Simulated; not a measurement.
# As8Sc8, r2SCAN: a self-consistent calculation at fixed positions

Program: an electronic-structure code (development build), plane waves with its own PAW datasets. The cell is a known structure type with other elements put in, at an estimated volume, with no exact symmetry. It was generated, and needn't be a real material.

## Input

Lengths are in Å, energies in eV and positions fractional. Keys for the starting density, mixing and convergence are left out.

```yaml
crystal:
  lattice:
    - [5.7473625, -0.0968124, 0.04590615]
    - [-0.08960353, 5.1801271, -0.01765521]
    - [0.07972083, -0.03312656, 9.90092584]
  atoms:
    - { symbol: As, position: [0.334255, 0.122921, 0.27942] }
    - { symbol: As, position: [0.154047, 0.812592, 0.785594] }
    - { symbol: As, position: [0.856271, 0.374593, 0.718645] }
    - { symbol: As, position: [0.651886, 0.666559, 0.209312] }
    - { symbol: Sc, position: [0.426272, 0.934148, 0.043902] }
    - { symbol: Sc, position: [0.10714, 0.111712, 0.534656] }
    - { symbol: Sc, position: [0.913592, 0.563526, 0.974068] }
    - { symbol: Sc, position: [0.59182, 0.444889, 0.453336] }
    - { symbol: As, position: [0.387303, 0.404828, 0.157537] }
    - { symbol: As, position: [0.086823, 0.572971, 0.645814] }
    - { symbol: As, position: [0.928724, 0.090229, 0.826528] }
    - { symbol: As, position: [0.564719, 0.92672, 0.356178] }
    - { symbol: Sc, position: [0.145589, 0.681428, 0.32718] }
    - { symbol: Sc, position: [0.36677, 0.346499, 0.845489] }
    - { symbol: Sc, position: [0.632344, 0.834872, 0.67594] }
    - { symbol: Sc, position: [0.860861, 0.160061, 0.160365] }
kpoints:
  mp_grid: { grid: [3, 4, 2], shift: [0.5, 0.0, 0.5] }
magnetization:
  spin_polarized: false
scf:
  occupations: { method: fermi_dirac }
  lower_state_search: "off"
hamiltonian:
  pseudopotentials: { kind: paw }
  xc: r2scan
basis:
  ecutwfc: 500
```

## Result

- Free energy: -56021.7504 eV per cell, -3501.3594 eV per atom (its zero depends on the PAW datasets)
- Energy extrapolated to zero smearing: -56021.5119 eV per cell
- Valence electrons: 208
- k-points at the start of the run: 12
- Spin: not polarised

Electrons near each atom are the smooth valence density's integral over a sphere (radii in Å: As 1.40, Sc 1.40). The spheres may overlap, only waves up to 11 Å⁻¹ are summed, and the values aren't ionic charges.

| Atom | Electrons |
|---|---|
| As 1 | 16.00 |
| As 2 | 15.63 |
| As 3 | 16.33 |
| As 4 | 15.21 |
| Sc 5 | 9.79 |
| Sc 6 | 9.64 |
| Sc 7 | 9.69 |
| Sc 8 | 9.65 |
| As 9 | 15.38 |
| As 10 | 16.25 |
| As 11 | 15.59 |
| As 12 | 15.57 |
| Sc 13 | 9.72 |
| Sc 14 | 9.57 |
| Sc 15 | 9.59 |
| Sc 16 | 9.60 |

Long-wave Fourier components of the smooth valence density, as the integral over the cell of the density times exp(-iG·r), in electrons:

| h k l | d, Å | Re | Im |
|---|---|---|---|
| 0 0 1 | 9.900 | 0.33 | -1.11 |
| 1 0 0 | 5.744 | 0.66 | -5.99 |
| 0 1 0 | 5.178 | -2.29 | 1.40 |
| 1 0 1 | 5.003 | -3.09 | 52.6 |
| 0 0 2 | 4.950 | -50.8 | -2.32 |
| 1 0 -1 | 4.935 | 3.13 | -50.5 |
| 0 1 -1 | 4.600 | -0.94 | 2.04 |
| 0 1 1 | 4.576 | -0.68 | -11.9 |
| 1 -1 0 | 3.913 | -4.83 | -0.85 |
| 1 1 0 | 3.783 | -8.12 | -8.30 |
| 1 0 2 | 3.780 | 3.99 | -2.04 |
| 1 0 -2 | 3.721 | -10.2 | 4.94 |
| 1 -1 1 | 3.659 | 3.26 | -20.3 |
| 1 -1 -1 | 3.620 | 8.63 | 19.5 |

This state isn't known to be the ground state.
